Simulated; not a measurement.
# Sn2H8, PBE: a self-consistent calculation at fixed positions

Program: an electronic-structure code (development build), plane waves with its own PAW datasets. The cell is disordered. It was generated, and needn't be a real material.

## Input

Lengths are in Å, energies in eV and positions fractional. Keys for the starting density, mixing and convergence are left out.

```yaml
crystal:
  lattice:
    - [5.834422, -0.501362, -1.004319]
    - [-1.42861, 5.266346, 0.551696]
    - [0.084041, 1.526713, 5.851329]
  atoms:
    - { symbol: Sn, position: [0.685759, 0.309279, 0.677775] }
    - { symbol: Sn, position: [0.371009, 0.550111, 0.051457] }
    - { symbol: H, position: [0.272455, 0.530146, 0.545703] }
    - { symbol: H, position: [0.015097, 0.117957, 0.419338] }
    - { symbol: H, position: [0.361566, 0.957905, 0.284679] }
    - { symbol: H, position: [0.951658, 0.726612, 0.03116] }
    - { symbol: H, position: [0.67175, 0.902291, 0.403694] }
    - { symbol: H, position: [0.837238, 0.965554, 0.12778] }
    - { symbol: H, position: [0.818847, 0.346062, 0.216987] }
    - { symbol: H, position: [0.099757, 0.104168, 0.846309] }
kpoints:
  mp_grid: { grid: [3, 4, 3], shift: [0.5, 0.0, 0.0] }
magnetization:
  spin_polarized: false
scf:
  occupations: { method: fermi_dirac }
  lower_state_search: "off"
hamiltonian:
  pseudopotentials: { kind: paw }
  xc: pbe
basis:
  ecutwfc: 420
```

## Result

- Free energy: -12160.3443 eV per cell, -1216.0344 eV per atom (its zero depends on the PAW datasets)
- Energy extrapolated to zero smearing: -12160.2797 eV per cell
- Valence electrons: 36
- k-points at the start of the run: 19
- Spin: not polarised

Electrons near each atom are the smooth valence density's integral over a sphere (radii in Å: Sn 1.40, H 0.66). The spheres may overlap, only waves up to 11 Å⁻¹ are summed, and the values aren't ionic charges.

| Atom | Electrons |
|---|---|
| Sn 1 | 11.80 |
| Sn 2 | 11.81 |
| H 3 | 0.46 |
| H 4 | 0.43 |
| H 5 | 0.45 |
| H 6 | 0.43 |
| H 7 | 0.42 |
| H 8 | 0.44 |
| H 9 | 0.45 |
| H 10 | 0.45 |

Long-wave Fourier components of the smooth valence density, as its integral over the cell times exp(-iG·r), in electrons:

| h k l | d, Å | Re | Im |
|---|---|---|---|
| 0 0 1 | 5.686 | 5.49 | 4.13 |
| 1 0 0 | 5.547 | -10.2 | 2.59 |
| 0 1 0 | 4.895 | -12.1 | -6.65 |
| 1 -1 0 | 4.441 | -2.17 | 3.43 |
| 0 1 1 | 4.420 | 2.51 | 6.15 |
| 1 -1 -1 | 4.211 | -1.67 | 16.1 |
| 1 0 -1 | 4.094 | 5.40 | -8.58 |
| 1 0 1 | 3.858 | -12.0 | -10.7 |
| 0 1 -1 | 3.259 | -14.3 | 7.54 |
| 1 1 0 | 3.199 | 16.2 | 4.13 |
| 1 -1 1 | 3.059 | 13.6 | 2.58 |
| 1 1 1 | 3.002 | 3.79 | 8.97 |
| 0 1 2 | 2.857 | -8.41 | 15.4 |
| 0 0 2 | 2.843 | 1.67 | -10.2 |

This state isn't known to be the ground state.
